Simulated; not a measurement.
# YbP, a composed functional: a self-consistent calculation at fixed positions

Program: an electronic-structure code (development build), plane waves with its own PAW datasets. The cell is strained, with displaced atoms. It was generated, and needn't be a real material.

## Input

Lengths are in Å, energies in eV and positions fractional. Keys for the starting density, mixing and convergence are left out.

```yaml
crystal:
  lattice:
    - [-0.022287, 2.696311, 2.712529]
    - [2.698527, -0.030292, 2.720533]
    - [2.688535, 2.694325, -0.0203]
  atoms:
    - { symbol: Yb, position: [0.489202, 0.500691, 0.484265] }
    - { symbol: P, position: [0.96631, 0.967742, 0.033578] }
kpoints:
  mp_grid: { grid: [4, 3, 4], shift: [0, 0, 0] }
magnetization:
  spin_polarized: false
scf:
  occupations: { method: fermi_dirac }
hamiltonian:
  pseudopotentials: { kind: paw }
  xc: { exchange: pbe, correlation: pbe, exx: { coeff: 0.147 } }
basis:
  ecutwfc: 420
```

## Result

The hybrid ran on the mesh above. Its free energy and density were then corrected to a 6×6×6 mesh, by adding the change that a PBE run showed between the two meshes.

- Free energy: -14550.7885 eV per cell, -7275.3943 eV per atom (its zero depends on the PAW datasets)
- Valence electrons: 29
- k-points at the start of the run: 26
- Spin: not polarised

Electrons near each atom are the smooth valence density's integral over a sphere (radii in Å: Yb 1.40, P 1.39). The spheres may overlap, only waves up to 11 Å⁻¹ are summed, and the values aren't ionic charges.

| Atom | Electrons |
|---|---|
| Yb 1 | 22.25 |
| P 2 | 4.71 |

Long-wave Fourier components of the smooth valence density, as its integral over the cell times exp(-iG·r), in electrons:

| h k l | d, Å | Re | Im |
|---|---|---|---|
| 0 1 0 | 3.152 | -14.9 | 0.50 |
| 1 0 0 | 3.140 | -14.9 | -0.71 |
| 0 0 1 | 3.137 | -14.8 | -2.11 |
| 1 1 1 | 3.106 | -14.6 | -2.31 |
| 1 1 0 | 2.727 | 16.8 | 1.58 |
| 1 0 1 | 2.710 | 16.6 | 2.54 |
| 0 1 1 | 2.704 | 16.7 | 1.44 |
| 0 1 -1 | 1.932 | 11.5 | -1.10 |
| 1 -1 0 | 1.926 | 11.5 | 0.82 |
| 1 0 -1 | 1.925 | 11.5 | -0.26 |
| 1 2 1 | 1.916 | 11.3 | 1.86 |
| 2 1 1 | 1.912 | 11.2 | 2.66 |
| 1 1 2 | 1.903 | 11.0 | 2.90 |
| 1 1 -1 | 1.647 | -9.41 | 0.27 |

This state isn't known to be the ground state.
